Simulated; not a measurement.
# S4Na5LaAu2, a composed functional: a self-consistent calculation at fixed positions

Program: an electronic-structure code (development build), plane waves with its own PAW datasets. The cell is a crystal's, with a point defect. It was generated, and needn't be a real material.

## Input

Lengths are in Å, energies in eV and positions fractional. Keys for the starting density, mixing and convergence are left out.

```yaml
crystal:
  lattice:
    - [3.916219, 2.261694, 5.729568]
    - [-3.915436, 2.274802, 5.723841]
    - [0.011743, -4.539444, 5.727872]
  atoms:
    - { symbol: S, position: [0.165086, 0.116842, 0.144218] }
    - { symbol: S, position: [0.350898, 0.350241, 0.36044] }
    - { symbol: S, position: [0.865679, 0.864697, 0.839239] }
    - { symbol: S, position: [0.631305, 0.621101, 0.657633] }
    - { symbol: Na, position: [0.937946, 0.537872, 0.228698] }
    - { symbol: Na, position: [0.231656, 0.962888, 0.528146] }
    - { symbol: La, position: [0.52401, 0.229116, 0.96631] }
    - { symbol: Na, position: [0.021678, 0.456071, 0.765722] }
    - { symbol: Na, position: [0.763538, 0.029616, 0.448896] }
    - { symbol: Na, position: [0.458296, 0.751121, 0.048016] }
    - { symbol: Au, position: [0.976039, 0.996616, 0.029234] }
    - { symbol: Au, position: [0.515434, 0.503273, 0.490002] }
kpoints:
  mp_grid: { grid: [3, 3, 3], shift: [0.5, 0.0, 0.0] }
magnetization:
  spin_polarized: false
scf:
  occupations: { method: fermi_dirac, width: 0.0229 }
  lower_state_search: "off"
hamiltonian:
  pseudopotentials: { kind: paw }
  xc: { exchange: r2scan, correlation: pbe }
total_charge: 1
basis:
  ecutwfc: 500
```

## Result

- Free energy: -43672.7868 eV per cell, -3639.3989 eV per atom (its zero depends on the PAW datasets)
- Energy extrapolated to zero smearing: -43672.7806 eV per cell
- Valence electrons: 117
- k-points at the start of the run: 14
- Spin: not polarised

Electrons near each atom are the smooth valence density's integral over a sphere (radii in Å: S 1.32, Na 1.40, La 1.40, Au 1.40). The spheres may overlap, only waves up to 11 Å⁻¹ are summed, and the values aren't ionic charges.

| Atom | Electrons |
|---|---|
| S 1 | 5.41 |
| S 2 | 5.25 |
| S 3 | 5.32 |
| S 4 | 5.37 |
| Na 5 | 8.20 |
| Na 6 | 8.23 |
| La 7 | 8.14 |
| Na 8 | 8.19 |
| Na 9 | 8.22 |
| Na 10 | 8.23 |
| Au 11 | 17.85 |
| Au 12 | 17.87 |

Long-wave Fourier components of the smooth valence density, as its integral over the cell times exp(-iG·r), in electrons:

| h k l | d, Å | Re | Im |
|---|---|---|---|
| 0 0 1 | 6.330 | 1.56 | -5.30 |
| 0 1 0 | 6.319 | 1.85 | 0.46 |
| 1 0 0 | 6.308 | 0.56 | 4.43 |
| 1 1 1 | 5.727 | -4.77 | 0.67 |
| 1 0 1 | 5.335 | 19.6 | 0.02 |
| 1 1 0 | 5.335 | 20.2 | -1.44 |
| 0 1 1 | 5.319 | 19.7 | -3.18 |
| 0 1 -1 | 3.932 | 22.2 | 4.77 |
| 1 0 -1 | 3.921 | 23.8 | 0.37 |
| 1 -1 0 | 3.916 | 25.5 | -0.48 |
| 1 1 2 | 3.633 | 20.8 | -3.07 |
| 2 1 1 | 3.630 | 21.6 | 1.47 |
| 1 2 1 | 3.629 | 20.3 | -2.15 |
| 1 1 -1 | 3.339 | -4.58 | 4.20 |

This state isn't known to be the ground state.
